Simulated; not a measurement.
# Re2O4, PBE: a self-consistent calculation at fixed positions

Program: an electronic-structure code (development build), plane waves with its own PAW datasets. The cell is a known structure type with other elements put in, at an estimated volume. It was generated, and needn't be a real material.

## Input

Lengths are in Å, energies in eV and positions fractional. Keys for the starting density, mixing and convergence are left out.

```yaml
crystal:
  lattice:
    - [4.60517651, 0.0, 0.0]
    - [0.0, 4.60517651, 0.0]
    - [0.0, 0.0, 3.0272205]
  symmetry: { detect: false, time_reversal: true }
  atoms:
    - { symbol: Re, position: [0.0, 0.0, 0.0], spin: 3.0 }
    - { symbol: Re, position: [0.5, 0.5, 0.5], spin: 3.0 }
    - { symbol: O, position: [0.304, 0.304, 0.0] }
    - { symbol: O, position: [0.696, 0.696, 0.0] }
    - { symbol: O, position: [0.804, 0.196, 0.5] }
    - { symbol: O, position: [0.196, 0.804, 0.5] }
kpoints:
  mp_grid: { grid: [4, 4, 6], shift: [0.0, 0.0, 0.0] }
magnetization:
  spin_polarized: true
scf:
  occupations: { method: fermi_dirac }
hamiltonian:
  pseudopotentials: { kind: paw }
  xc: pbe
basis:
  ecutwfc: 420
```

## Result

- Free energy: -24003.1171 eV per cell, -4000.5195 eV per atom (its zero depends on the PAW datasets)
- Energy extrapolated to zero smearing: -24003.0492 eV per cell
- Valence electrons: 54
- k-points at the start of the run: 52
- Spin: collinear
- Total spin moment of the cell: about 0.0 μB

Electrons near each atom are the smooth valence density's integral over a sphere (radii in Å: Re 1.40, O 0.95). The spheres may overlap, only waves up to 11 Å⁻¹ are summed, and the values aren't ionic charges. The spin moments are the program's own, from other spheres that don't overlap.

| Atom | Electrons | Spin moment, μB |
|---|---|---|
| Re 1 | 14.39 | 0.65 |
| Re 2 | 14.39 | -0.65 |
| O 3 | 5.85 | -0.03 |
| O 4 | 5.85 | -0.03 |
| O 5 | 5.85 | 0.03 |
| O 6 | 5.85 | 0.03 |

Long-wave Fourier components of the smooth valence density, as its integral over the cell times exp(-iG·r), in electrons:

| h k l | d, Å | Re | Im |
|---|---|---|---|
| 1 1 0 | 3.256 | 19.6 | 0.00 |
| 1 -1 0 | 3.256 | 19.6 | 0.00 |
| 0 1 1 | 2.530 | 8.18 | 0.00 |
| 0 1 -1 | 2.530 | 8.18 | 0.00 |
| 1 0 1 | 2.530 | 8.18 | 0.00 |
| 1 0 -1 | 2.530 | 8.18 | 0.00 |
| 0 2 0 | 2.303 | 0.62 | 0.00 |
| 2 0 0 | 2.303 | 0.62 | 0.00 |
| 1 1 1 | 2.217 | -12.2 | 0.00 |
| 1 1 -1 | 2.217 | -12.2 | 0.00 |
| 1 -1 1 | 2.217 | 12.2 | 0.00 |
| 1 -1 -1 | 2.217 | 12.2 | 0.00 |
| 1 2 0 | 2.059 | 7.50 | 0.00 |
| 1 -2 0 | 2.059 | -7.50 | 0.00 |

This state isn't known to be the ground state.
